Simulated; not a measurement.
# Cr6Ga2N2, PBE: a self-consistent calculation at fixed positions

Program: an electronic-structure code (development build), plane waves with its own PAW datasets. The cell is a known structure type with other elements put in, at an estimated volume. It was generated, and needn't be a real material.

## Input

Lengths are in Å, energies in eV and positions fractional. Keys for the starting density, mixing and convergence are left out.

```yaml
crystal:
  lattice:
    - [5.31023993, 0.0, 0.0]
    - [0.0, 5.31023993, 0.0]
    - [0.0, 0.0, 3.96366142]
  atoms:
    - { symbol: Cr, position: [0.2041, 0.7041, 0.0655], spin: 3.0 }
    - { symbol: Cr, position: [0.7041, 0.7959, 0.9345], spin: -3.0 }
    - { symbol: Cr, position: [0.7959, 0.2959, 0.0655], spin: 3.0 }
    - { symbol: Cr, position: [0.2959, 0.2041, 0.9345], spin: -3.0 }
    - { symbol: Ga, position: [0.0, 0.5, 0.548] }
    - { symbol: Ga, position: [0.5, 0.0, 0.452] }
    - { symbol: Cr, position: [0.0, 0.0, 0.5], spin: 3.0 }
    - { symbol: Cr, position: [0.5, 0.5, 0.5], spin: -3.0 }
    - { symbol: "N", position: [0.0, 0.0, 0.0] }
    - { symbol: "N", position: [0.5, 0.5, 0.0] }
kpoints:
  mp_grid: { grid: [4, 4, 5], shift: [0.5, 0.5, 0.5] }
magnetization:
  spin_polarized: true
  magnetic_field: -173.71
scf:
  occupations: { method: fermi_dirac, width: 0.0232 }
hamiltonian:
  pseudopotentials: { kind: paw }
  xc: pbe
basis:
  ecutwfc: 420
```

## Result

- Free energy: -28602.8063 eV per cell, -2860.2806 eV per atom (its zero depends on the PAW datasets)
- Energy extrapolated to zero smearing: -28602.7980 eV per cell
- Valence electrons: 120
- k-points at the start of the run: 24
- Spin: collinear
- Total spin moment of the cell: about -1.2 μB

Electrons near each atom are the smooth valence density's integral over a sphere (radii in Å: Cr 1.40, Ga 1.40, N 1.02). The spheres may overlap, only waves up to 11 Å⁻¹ are summed, and the values aren't ionic charges. The spin moments are the program's own, from other spheres that don't overlap.

| Atom | Electrons | Spin moment, μB |
|---|---|---|
| Cr 1 | 14.16 | -0.82 |
| Cr 2 | 14.16 | -0.82 |
| Cr 3 | 14.16 | -0.82 |
| Cr 4 | 14.16 | -0.82 |
| Ga 5 | 12.54 | 0.00 |
| Ga 6 | 12.54 | 0.00 |
| Cr 7 | 13.99 | 1.16 |
| Cr 8 | 14.00 | 1.16 |
| N 9 | 5.26 | 0.01 |
| N 10 | 5.26 | 0.01 |

Long-wave Fourier components of the smooth valence density, as its integral over the cell times exp(-iG·r), in electrons:

| h k l | d, Å | Re | Im |
|---|---|---|---|
| 0 0 1 | 3.964 | 6.24 | 0.00 |
| 1 1 0 | 3.755 | 5.21 | 0.00 |
| 1 -1 0 | 3.755 | 5.21 | 0.00 |
| 0 1 1 | 3.176 | 0.00 | -1.09 |
| 0 1 -1 | 3.176 | 0.00 | 1.09 |
| 1 0 1 | 3.176 | 0.00 | 1.09 |
| 1 0 -1 | 3.176 | 0.00 | -1.09 |
| 1 1 1 | 2.726 | 2.39 | -13.0 |
| 1 1 -1 | 2.726 | 2.39 | 13.0 |
| 1 -1 1 | 2.726 | 2.39 | 13.0 |
| 1 -1 -1 | 2.726 | 2.39 | -13.0 |
| 0 2 0 | 2.655 | 11.2 | 0.00 |
| 2 0 0 | 2.655 | 11.2 | 0.00 |
| 1 2 0 | 2.375 | -16.4 | 0.00 |

This state isn't known to be the ground state.
